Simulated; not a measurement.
# Rh2B2Cd, PBE: a self-consistent calculation at fixed positions

Program: an electronic-structure code (development build), plane waves with its own PAW datasets. The cell is a known structure type with other elements put in, then strained and with its atoms displaced. It was generated, and needn't be a real material.

## Input

Lengths are in Å, energies in eV and positions fractional. Keys for the starting density, mixing and convergence are left out.

```yaml
crystal:
  lattice:
    - [0.053357, 3.679934, -0.082491]
    - [3.763901, 0.053357, 0.06164]
    - [1.832522, 1.968498, -4.32664]
  atoms:
    - { symbol: Rh, position: [0.788002, 0.26808, 0.477061] }
    - { symbol: Rh, position: [0.228382, 0.736526, 0.493783] }
    - { symbol: B, position: [0.390166, 0.378039, 0.256503] }
    - { symbol: B, position: [0.622406, 0.63981, 0.733138] }
    - { symbol: Cd, position: [0.002723, 0.000727, 0.015469] }
kpoints:
  mp_grid: { grid: [5, 5, 4], shift: [0.5, 0.0, 0.0] }
magnetization:
  spin_polarized: false
scf:
  occupations: { method: fermi_dirac }
  lower_state_search: "off"
hamiltonian:
  pseudopotentials: { kind: paw }
  xc: pbe
basis:
  ecutwfc: 420
```

## Result

- Free energy: -21372.0272 eV per cell, -4274.4054 eV per atom (its zero depends on the PAW datasets)
- Energy extrapolated to zero smearing: -21372.0168 eV per cell
- Valence electrons: 60
- k-points at the start of the run: 51
- Spin: not polarised

Electrons near each atom are the smooth valence density's integral over a sphere (radii in Å: Rh 1.40, B 1.15, Cd 1.40). The spheres may overlap, only waves up to 11 Å⁻¹ are summed, and the values aren't ionic charges.

| Atom | Electrons |
|---|---|
| Rh 1 | 16.97 |
| Rh 2 | 16.98 |
| B 3 | 3.11 |
| B 4 | 2.96 |
| Cd 5 | 18.85 |

Long-wave Fourier components of the smooth valence density, as its integral over the cell times exp(-iG·r), in electrons:

| h k l | d, Å | Re | Im |
|---|---|---|---|
| 0 0 1 | 4.311 | -10.9 | -4.05 |
| 0 1 0 | 3.492 | 10.0 | 0.09 |
| 1 0 1 | 3.440 | 9.29 | -1.78 |
| 0 1 1 | 3.404 | 13.3 | -1.34 |
| 1 0 0 | 3.326 | 16.3 | -0.38 |
| 1 1 1 | 2.669 | -4.31 | -2.11 |
| 1 -1 0 | 2.590 | -4.49 | 0.58 |
| 0 1 -1 | 2.323 | 14.6 | 0.63 |
| 1 0 2 | 2.317 | 13.3 | -2.08 |
| 1 1 2 | 2.279 | 25.8 | -0.44 |
| 1 -1 1 | 2.279 | 26.4 | -0.33 |
| 1 1 0 | 2.260 | 25.7 | -1.21 |
| 0 1 2 | 2.246 | 11.6 | -2.06 |
| 1 0 -1 | 2.214 | 7.76 | 1.28 |

This state isn't known to be the ground state.
